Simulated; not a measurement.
# I2, PBE: a self-consistent calculation at fixed positions

Program: an electronic-structure code (development build), plane waves with its own PAW datasets. The cell is a known structure type with other elements put in, at an estimated volume. It was generated, and needn't be a real material.

## Input

Lengths are in Å, energies in eV and positions fractional. Keys for the starting density, mixing and convergence are left out.

```yaml
crystal:
  lattice:
    - [2.54378, 4.405951, 0.0]
    - [-2.54378, 4.405951, 0.0]
    - [0.0, 0.0, 13.27568]
  atoms:
    - { symbol: I, position: [0.33333, 0.33334, 0.25] }
    - { symbol: I, position: [0.66666, 0.66667, 0.75] }
kpoints:
  mp_grid: { grid: [4, 4, 2], shift: [0.0, 0.0, 0.0] }
magnetization:
  spin_polarized: false
scf:
  occupations: { method: fermi_dirac }
  lower_state_search: "off"
hamiltonian:
  pseudopotentials: { kind: paw }
  xc: pbe
basis:
  ecutwfc: 420
```

## Result

- Free energy: -15023.5384 eV per cell, -7511.7692 eV per atom (its zero depends on the PAW datasets)
- Energy extrapolated to zero smearing: -15023.3236 eV per cell
- Valence electrons: 34
- k-points at the start of the run: 8
- Spin: not polarised

Electrons near each atom are the smooth valence density's integral over a sphere (radii in Å: I 1.40). The spheres may overlap, only waves up to 11 Å⁻¹ are summed, and the values aren't ionic charges.

| Atom | Electrons |
|---|---|
| I 1 | 14.87 |
| I 2 | 14.87 |

Long-wave Fourier components of the smooth valence density, as its integral over the cell times exp(-iG·r), in electrons:

| h k l | d, Å | Re | Im |
|---|---|---|---|
| 0 0 2 | 6.638 | -29.9 | 0.00 |
| 0 1 0 | 4.406 | -13.0 | 0.00 |
| 1 0 0 | 4.406 | -13.0 | 0.00 |
| 1 1 0 | 4.406 | -13.0 | 0.00 |
| 0 1 1 | 4.182 | -21.9 | 0.00 |
| 0 1 -1 | 4.182 | 21.9 | 0.00 |
| 1 0 1 | 4.182 | -21.9 | 0.00 |
| 1 0 -1 | 4.182 | 21.9 | 0.00 |
| 1 1 1 | 4.182 | 21.9 | 0.00 |
| 1 1 -1 | 4.182 | -21.9 | 0.00 |
| 0 1 2 | 3.671 | 11.7 | 0.00 |
| 0 1 -2 | 3.671 | 11.7 | 0.00 |
| 1 0 2 | 3.671 | 11.7 | 0.00 |
| 1 0 -2 | 3.671 | 11.7 | 0.00 |

This state isn't known to be the ground state.
